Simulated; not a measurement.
# H2, PBE: a self-consistent calculation at fixed positions

Program: an electronic-structure code (development build), plane waves with its own PAW datasets. The system is an isolated atom, molecule or cluster in a periodic box.

## Input

Lengths are in Å, energies in eV and positions fractional. Keys for the starting density, mixing and convergence are left out.

```yaml
crystal:
  lattice:
    - [7.182287, 0.0, 0.0]
    - [0.0, 6.349218, 0.0]
    - [0.0, 0.0, 6.611786]
  atoms:
    - { symbol: H, position: [0.123995, 0.326524, 0.082888] }
    - { symbol: H, position: [0.121136, 0.316049, 0.988528] }
kpoints:
  mp_grid: { grid: [1, 1, 1], shift: [0.0, 0.0, 0.0] }
magnetization:
  spin_polarized: false
scf:
  occupations: { method: fermi_dirac }
  lower_state_search: "off"
hamiltonian:
  pseudopotentials: { kind: paw }
  xc: pbe
basis:
  ecutwfc: 420
```

## Result

- Free energy: -31.4052 eV per cell, -15.7026 eV per atom (its zero depends on the PAW datasets)
- Energy extrapolated to zero smearing: -31.4052 eV per cell
- Valence electrons: 2
- k-points at the start of the run: 1
- Spin: not polarised

Electrons near each atom are the smooth valence density's integral over a sphere (radii in Å: H 0.66). The spheres may overlap, only waves up to 11 Å⁻¹ are summed, and the values aren't ionic charges.

| Atom | Electrons |
|---|---|
| H 1 | 0.91 |
| H 2 | 0.91 |

Long-wave Fourier components of the smooth valence density, as its integral over the cell times exp(-iG·r), in electrons:

| h k l | d, Å | Re | Im |
|---|---|---|---|
| 1 0 0 | 7.182 | 1.33 | -1.29 |
| 0 0 1 | 6.612 | 1.74 | -0.40 |
| 0 1 0 | 6.349 | -0.79 | -1.64 |
| 1 0 1 | 4.864 | 0.90 | -1.39 |
| 1 0 -1 | 4.864 | 1.42 | -0.86 |
| 1 1 0 | 4.757 | -1.59 | -0.58 |
| 1 -1 0 | 4.757 | 0.54 | 1.60 |
| 0 1 1 | 4.580 | -1.01 | -1.27 |
| 0 1 -1 | 4.580 | -0.36 | -1.60 |
| 1 1 1 | 3.861 | -1.50 | -0.19 |
| 1 1 -1 | 3.861 | -1.28 | -0.83 |
| 1 -1 1 | 3.861 | 0.79 | 1.30 |
| 1 -1 -1 | 3.861 | 0.15 | 1.51 |
| 2 0 0 | 3.591 | 0.05 | -1.50 |

This state isn't known to be the ground state.
